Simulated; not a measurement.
# Cs2U2Cu2Se6, a composed functional: a self-consistent calculation at fixed positions

Program: an electronic-structure code (development build), plane waves with its own PAW datasets. The cell is a known structure type with other elements put in, at an estimated volume. It was generated, and needn't be a real material.

## Input

Lengths are in Å, energies in eV and positions fractional. Keys for the starting density, mixing and convergence are left out.

```yaml
crystal:
  lattice:
    - [4.16414, 0.0, 0.0]
    - [2.08207, -7.897885, 0.0]
    - [0.0, 0.0, -10.750222]
  atoms:
    - { symbol: Cs, position: [0.74058, 0.51884, 0.75] }
    - { symbol: Cs, position: [0.25942, 0.48116, 0.25] }
    - { symbol: U, position: [0.0, 0.0, 0.0] }
    - { symbol: U, position: [0.0, 0.0, 0.5] }
    - { symbol: Cu, position: [0.46459, 0.07082, 0.75] }
    - { symbol: Cu, position: [0.53541, 0.92918, 0.25] }
    - { symbol: Se, position: [0.05358, 0.89284, 0.75] }
    - { symbol: Se, position: [0.94642, 0.10716, 0.25] }
    - { symbol: Se, position: [0.38467, 0.23066, 0.94237] }
    - { symbol: Se, position: [0.61533, 0.76934, 0.44237] }
    - { symbol: Se, position: [0.61533, 0.76934, 0.05763] }
    - { symbol: Se, position: [0.38467, 0.23066, 0.55763] }
kpoints:
  mp_grid: { grid: [5, 3, 2], shift: [0.5, 0.5, 0.0] }
magnetization:
  spin_polarized: false
scf:
  occupations: { method: fermi_dirac }
  lower_state_search: standard
hamiltonian:
  pseudopotentials: { kind: paw }
  xc: { exchange: r2scan, correlation: pbe }
basis:
  ecutwfc: 500
```

## Result

- Free energy: -85706.6194 eV per cell, -7142.2183 eV per atom (its zero depends on the PAW datasets)
- Energy extrapolated to zero smearing: -85706.4524 eV per cell
- Valence electrons: 180
- k-points at the start of the run: 16
- Spin: not polarised

Electrons near each atom are the smooth valence density's integral over a sphere (radii in Å: Cs 1.40, U 1.40, Cu 1.40, Se 1.40). The spheres may overlap, only waves up to 11 Å⁻¹ are summed, and the values aren't ionic charges.

| Atom | Electrons |
|---|---|
| Cs 1 | 6.69 |
| Cs 2 | 6.69 |
| U 3 | 10.81 |
| U 4 | 10.81 |
| Cu 5 | 18.58 |
| Cu 6 | 18.58 |
| Se 7 | 15.25 |
| Se 8 | 15.25 |
| Se 9 | 15.20 |
| Se 10 | 15.20 |
| Se 11 | 15.20 |
| Se 12 | 15.20 |

Long-wave Fourier components of the smooth valence density, as the integral over the cell of the density times exp(-iG·r), in electrons:

| h k l | d, Å | Re | Im |
|---|---|---|---|
| 0 1 0 | 7.898 | 72.8 | 0.00 |
| 0 1 1 | 6.365 | 16.0 | 0.00 |
| 0 1 -1 | 6.365 | -16.0 | 0.00 |
| 0 0 2 | 5.375 | -12.6 | 0.00 |
| 0 1 2 | 4.444 | -18.2 | 0.00 |
| 0 1 -2 | 4.444 | -18.2 | 0.00 |
| 1 0 0 | 4.027 | -30.5 | 0.00 |
| 1 1 0 | 4.027 | -30.5 | 0.00 |
| 0 2 0 | 3.949 | 1.05 | 0.00 |
| 1 0 1 | 3.771 | 18.2 | 0.00 |
| 1 0 -1 | 3.771 | -18.2 | 0.00 |
| 1 1 1 | 3.771 | -18.2 | 0.00 |
| 1 1 -1 | 3.771 | 18.2 | 0.00 |
| 0 2 1 | 3.707 | 6.67 | 0.00 |

This state isn't known to be the ground state.
